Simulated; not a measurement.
# Ir2As4, PBE: a self-consistent calculation at fixed positions

Program: an electronic-structure code (development build), plane waves with its own PAW datasets. The cell is a known structure type with other elements put in, at an estimated volume. It was generated, and needn't be a real material.

## Input

Lengths are in Å, energies in eV and positions fractional. Keys for the starting density, mixing and convergence are left out.

```yaml
crystal:
  lattice:
    - [5.426331, 0.0, 0.0]
    - [0.0, 6.107876, 0.0]
    - [0.0, 0.0, 2.93269]
  atoms:
    - { symbol: Ir, position: [0.0, 0.0, 0.0] }
    - { symbol: Ir, position: [0.5, 0.5, 0.5] }
    - { symbol: As, position: [0.1848, 0.3596, 0.0] }
    - { symbol: As, position: [0.8152, 0.6404, 0.0] }
    - { symbol: As, position: [0.6848, 0.1404, 0.5] }
    - { symbol: As, position: [0.3152, 0.8596, 0.5] }
kpoints:
  mp_grid: { grid: [4, 3, 6], shift: [0.5, 0.5, 0.0] }
magnetization:
  spin_polarized: false
scf:
  occupations: { method: fermi_dirac }
  lower_state_search: "off"
hamiltonian:
  pseudopotentials: { kind: paw }
  xc: pbe
basis:
  ecutwfc: 420
```

## Result

- Free energy: -43295.9776 eV per cell, -7215.9963 eV per atom (its zero depends on the PAW datasets)
- Energy extrapolated to zero smearing: -43295.9364 eV per cell
- Valence electrons: 94
- k-points at the start of the run: 16
- Spin: not polarised

Electrons near each atom are the smooth valence density's integral over a sphere (radii in Å: Ir 1.40, As 1.40). The spheres may overlap, only waves up to 11 Å⁻¹ are summed, and the values aren't ionic charges.

| Atom | Electrons |
|---|---|
| Ir 1 | 16.50 |
| Ir 2 | 16.50 |
| As 3 | 14.42 |
| As 4 | 14.42 |
| As 5 | 14.42 |
| As 6 | 14.42 |

Long-wave Fourier components of the smooth valence density, as the integral over the cell of the density times exp(-iG·r), in electrons:

| h k l | d, Å | Re | Im |
|---|---|---|---|
| 1 1 0 | 4.057 | 13.2 | 0.00 |
| 1 -1 0 | 4.057 | 13.2 | 0.00 |
| 0 2 0 | 3.054 | 12.5 | 0.00 |
| 2 0 0 | 2.713 | -7.57 | 0.00 |
| 1 2 0 | 2.661 | 33.1 | 0.00 |
| 1 -2 0 | 2.661 | -33.1 | 0.00 |
| 0 1 1 | 2.644 | -5.97 | 0.00 |
| 0 1 -1 | 2.644 | -5.97 | 0.00 |
| 1 0 1 | 2.580 | 31.3 | 0.00 |
| 1 0 -1 | 2.580 | 31.3 | 0.00 |
| 2 1 0 | 2.479 | -19.7 | 0.00 |
| 2 -1 0 | 2.479 | 19.7 | 0.00 |
| 1 1 1 | 2.377 | -23.8 | 0.00 |
| 1 1 -1 | 2.377 | -23.8 | 0.00 |

This state isn't known to be the ground state.
